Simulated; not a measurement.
# Mo2Ta2N2, PBE: a self-consistent calculation at fixed positions

Program: an electronic-structure code (development build), plane waves with its own PAW datasets. The cell is strained, with displaced atoms. It was generated, and needn't be a real material.

## Input

Lengths are in Å, energies in eV and positions fractional. Keys for the starting density, mixing and convergence are left out.

```yaml
crystal:
  lattice:
    - [2.984797, 0.013886, -0.01106]
    - [0.013886, 2.997592, 0.023748]
    - [-0.028001, 0.060122, 7.772733]
  atoms:
    - { symbol: Mo, position: [0.010701, 0.486504, 0.897506] }
    - { symbol: Mo, position: [0.477483, 0.986712, 0.101114] }
    - { symbol: Ta, position: [0.012214, 0.514331, 0.332212] }
    - { symbol: Ta, position: [0.482124, 0.010563, 0.661555] }
    - { symbol: "N", position: [0.003227, 0.500199, 0.612893] }
    - { symbol: "N", position: [0.513728, 0.986677, 0.375073] }
kpoints:
  mp_grid: { grid: [6, 6, 3], shift: [0.5, 0.0, 0.0] }
magnetization:
  spin_polarized: false
scf:
  occupations: { method: fermi_dirac }
  lower_state_search: "off"
hamiltonian:
  pseudopotentials: { kind: paw }
  xc: pbe
basis:
  ecutwfc: 420
```

## Result

- Free energy: -30548.4004 eV per cell, -5091.4001 eV per atom (its zero depends on the PAW datasets)
- Energy extrapolated to zero smearing: -30548.3766 eV per cell
- Valence electrons: 64
- k-points at the start of the run: 54
- Spin: not polarised

Electrons near each atom are the smooth valence density's integral over a sphere (radii in Å: Mo 1.40, Ta 1.40, N 1.02). The spheres may overlap, only waves up to 11 Å⁻¹ are summed, and the values aren't ionic charges.

| Atom | Electrons |
|---|---|
| Mo 1 | 13.15 |
| Mo 2 | 13.22 |
| Ta 3 | 11.86 |
| Ta 4 | 11.78 |
| N 5 | 5.20 |
| N 6 | 5.22 |

Long-wave Fourier components of the smooth valence density, as its integral over the cell times exp(-iG·r), in electrons:

| h k l | d, Å | Re | Im |
|---|---|---|---|
| 0 0 1 | 7.772 | 1.75 | -0.41 |
| 0 0 2 | 3.886 | -1.93 | -0.22 |
| 0 1 0 | 2.997 | 0.00 | 0.45 |
| 1 0 0 | 2.985 | 0.10 | -2.65 |
| 0 1 1 | 2.811 | 1.77 | -2.71 |
| 1 0 -1 | 2.793 | -0.09 | -3.22 |
| 0 1 -1 | 2.782 | -1.73 | 2.19 |
| 1 0 1 | 2.779 | 0.12 | 1.66 |
| 0 0 3 | 2.591 | 9.87 | 0.99 |
| 0 1 2 | 2.392 | 0.05 | -14.1 |
| 1 0 -2 | 2.376 | 0.87 | -13.8 |
| 1 0 2 | 2.359 | -0.87 | 13.8 |
| 0 1 -2 | 2.356 | -0.04 | 13.6 |
| 1 1 0 | 2.125 | -21.8 | -0.62 |

This state isn't known to be the ground state.
